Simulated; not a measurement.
# S2F2Tb2, r2SCAN: a self-consistent calculation at fixed positions

Program: an electronic-structure code (development build), plane waves with its own PAW datasets. The cell is a slab in vacuum. It was generated, and needn't be a real material.

## Input

Lengths are in Å, energies in eV and positions fractional. Keys for the starting density, mixing and convergence are left out.

```yaml
crystal:
  lattice:
    - [5.510451, 0.0, 0.0]
    - [-0.053944, -6.917689, 0.0]
    - [0.0, 0.0, 10.211365]
  atoms:
    - { symbol: S, position: [0.885301, 0.650573, 0.186199] }
    - { symbol: S, position: [0.313162, 0.377291, 0.216091] }
    - { symbol: F, position: [0.110778, 0.005281, 0.050072] }
    - { symbol: F, position: [0.669547, 0.986742, 0.07715] }
    - { symbol: Tb, position: [0.880231, 0.220435, 0.1883] }
    - { symbol: Tb, position: [0.373088, 0.770502, 0.209953] }
kpoints:
  mp_grid: { grid: [3, 3, 1], shift: [0.0, 0.0, 0.0] }
magnetization:
  spin_polarized: false
scf:
  occupations: { method: fermi_dirac }
  lower_state_search: standard
hamiltonian:
  pseudopotentials: { kind: paw }
  xc: r2scan
basis:
  ecutwfc: 500
```

## Result

- Free energy: -23340.3798 eV per cell, -3890.0633 eV per atom (its zero depends on the PAW datasets)
- Energy extrapolated to zero smearing: -23340.2815 eV per cell
- Valence electrons: 64
- k-points at the start of the run: 5
- Spin: not polarised

Electrons near each atom are the smooth valence density's integral over a sphere (radii in Å: S 1.32, F 0.96, Tb 1.40). The spheres may overlap, only waves up to 11 Å⁻¹ are summed, and the values aren't ionic charges.

| Atom | Electrons |
|---|---|
| S 1 | 5.19 |
| S 2 | 5.28 |
| F 3 | 6.66 |
| F 4 | 6.69 |
| Tb 5 | 16.63 |
| Tb 6 | 16.58 |

Long-wave Fourier components of the smooth valence density, as the integral over the cell of the density times exp(-iG·r), in electrons:

| h k l | d, Å | Re | Im |
|---|---|---|---|
| 0 0 1 | 10.211 | 27.6 | -49.8 |
| 0 1 0 | 6.918 | 11.8 | 1.07 |
| 0 1 1 | 5.727 | 13.6 | -4.25 |
| 0 1 -1 | 5.727 | 11.0 | 2.61 |
| 1 0 0 | 5.510 | 4.24 | -0.32 |
| 0 0 2 | 5.106 | -22.9 | -32.8 |
| 1 0 1 | 4.849 | 3.53 | 0.96 |
| 1 0 -1 | 4.849 | 5.36 | 4.02 |
| 1 -1 0 | 4.327 | -12.1 | 19.7 |
| 1 1 0 | 4.294 | 15.6 | -13.4 |
| 0 1 2 | 4.108 | 8.20 | -10.8 |
| 0 1 -2 | 4.108 | 11.1 | 6.91 |
| 1 -1 1 | 3.984 | 15.8 | 19.7 |
| 1 -1 -1 | 3.984 | -20.2 | -6.56 |

This state isn't known to be the ground state. Spin polarisation was switched off, and a magnetic state may lie much lower.
